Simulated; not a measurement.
# Ba3P4O9, r2SCAN: a self-consistent calculation at fixed positions

Program: an electronic-structure code (development build), plane waves with its own PAW datasets. The cell is a known structure type with other elements put in, at an estimated volume. It was generated, and needn't be a real material.

## Input

Lengths are in Å, energies in eV and positions fractional. Keys for the starting density, mixing and convergence are left out.

```yaml
crystal:
  lattice:
    - [2.895207, 5.014646, 0.0]
    - [-2.895207, 5.014646, 0.0]
    - [0.0, -3.343094, 7.953019]
  atoms:
    - { symbol: Ba, position: [0.0, 0.0, 0.0] }
    - { symbol: Ba, position: [0.1633, 0.1633, 0.4899] }
    - { symbol: Ba, position: [0.5767, 0.5767, 0.7301] }
    - { symbol: P, position: [0.429, 0.429, 0.287] }
    - { symbol: P, position: [0.8615, 0.8615, 0.5845] }
    - { symbol: P, position: [0.7425, 0.7425, 0.2275] }
    - { symbol: P, position: [0.2992, 0.2992, 0.8976] }
    - { symbol: O, position: [0.146, 0.015, 0.747] }
    - { symbol: O, position: [0.586, 0.146, 0.747] }
    - { symbol: O, position: [0.015, 0.586, 0.747] }
    - { symbol: O, position: [0.131, 0.564, 0.417] }
    - { symbol: O, position: [0.722, 0.131, 0.417] }
    - { symbol: O, position: [0.564, 0.722, 0.417] }
    - { symbol: O, position: [0.039, 0.44, 0.09] }
    - { symbol: O, position: [0.611, 0.039, 0.09] }
    - { symbol: O, position: [0.44, 0.611, 0.09] }
kpoints:
  mp_grid: { grid: [4, 4, 3], shift: [0.0, 0.0, 0.0] }
magnetization:
  spin_polarized: false
scf:
  occupations: { method: fermi_dirac }
  lower_state_search: "off"
hamiltonian:
  pseudopotentials: { kind: paw }
  xc: r2scan
basis:
  ecutwfc: 500
```

## Result

- Free energy: -26044.8835 eV per cell, -1627.8052 eV per atom (its zero depends on the PAW datasets)
- Energy extrapolated to zero smearing: -26044.8781 eV per cell
- Valence electrons: 104
- k-points at the start of the run: 26
- Spin: not polarised

Electrons near each atom are the smooth valence density's integral over a sphere (radii in Å: Ba 1.40, P 1.39, O 0.95). The spheres may overlap, only waves up to 11 Å⁻¹ are summed, and the values aren't ionic charges.

| Atom | Electrons |
|---|---|
| Ba 1 | 7.50 |
| Ba 2 | 7.49 |
| Ba 3 | 7.43 |
| P 4 | 4.22 |
| P 5 | 4.30 |
| P 6 | 4.17 |
| P 7 | 4.17 |
| O 8 | 5.65 |
| O 9 | 5.65 |
| O 10 | 5.65 |
| O 11 | 5.62 |
| O 12 | 5.62 |
| O 13 | 5.62 |
| O 14 | 5.57 |
| O 15 | 5.57 |
| O 16 | 5.57 |

Long-wave Fourier components of the smooth valence density, as its integral over the cell times exp(-iG·r), in electrons:

| h k l | d, Å | Re | Im |
|---|---|---|---|
| 0 0 1 | 7.953 | -2.29 | 3.63 |
| 0 1 0 | 4.907 | 0.00 | 0.32 |
| 1 0 0 | 4.907 | 0.00 | 0.32 |
| 1 1 -1 | 4.907 | 0.00 | -0.32 |
| 0 1 -1 | 4.623 | -2.61 | -6.49 |
| 1 0 -1 | 4.623 | -2.61 | -6.49 |
| 1 1 0 | 4.623 | -2.61 | 6.49 |
| 0 0 2 | 3.977 | 1.67 | -1.31 |
| 0 1 1 | 3.838 | 3.08 | 3.40 |
| 1 0 1 | 3.838 | 3.08 | 3.40 |
| 1 1 -2 | 3.838 | 3.08 | -3.40 |
| 0 1 -2 | 3.457 | 3.98 | -3.24 |
| 1 0 -2 | 3.457 | 3.97 | -3.24 |
| 1 1 1 | 3.457 | 3.98 | 3.24 |

This state isn't known to be the ground state.
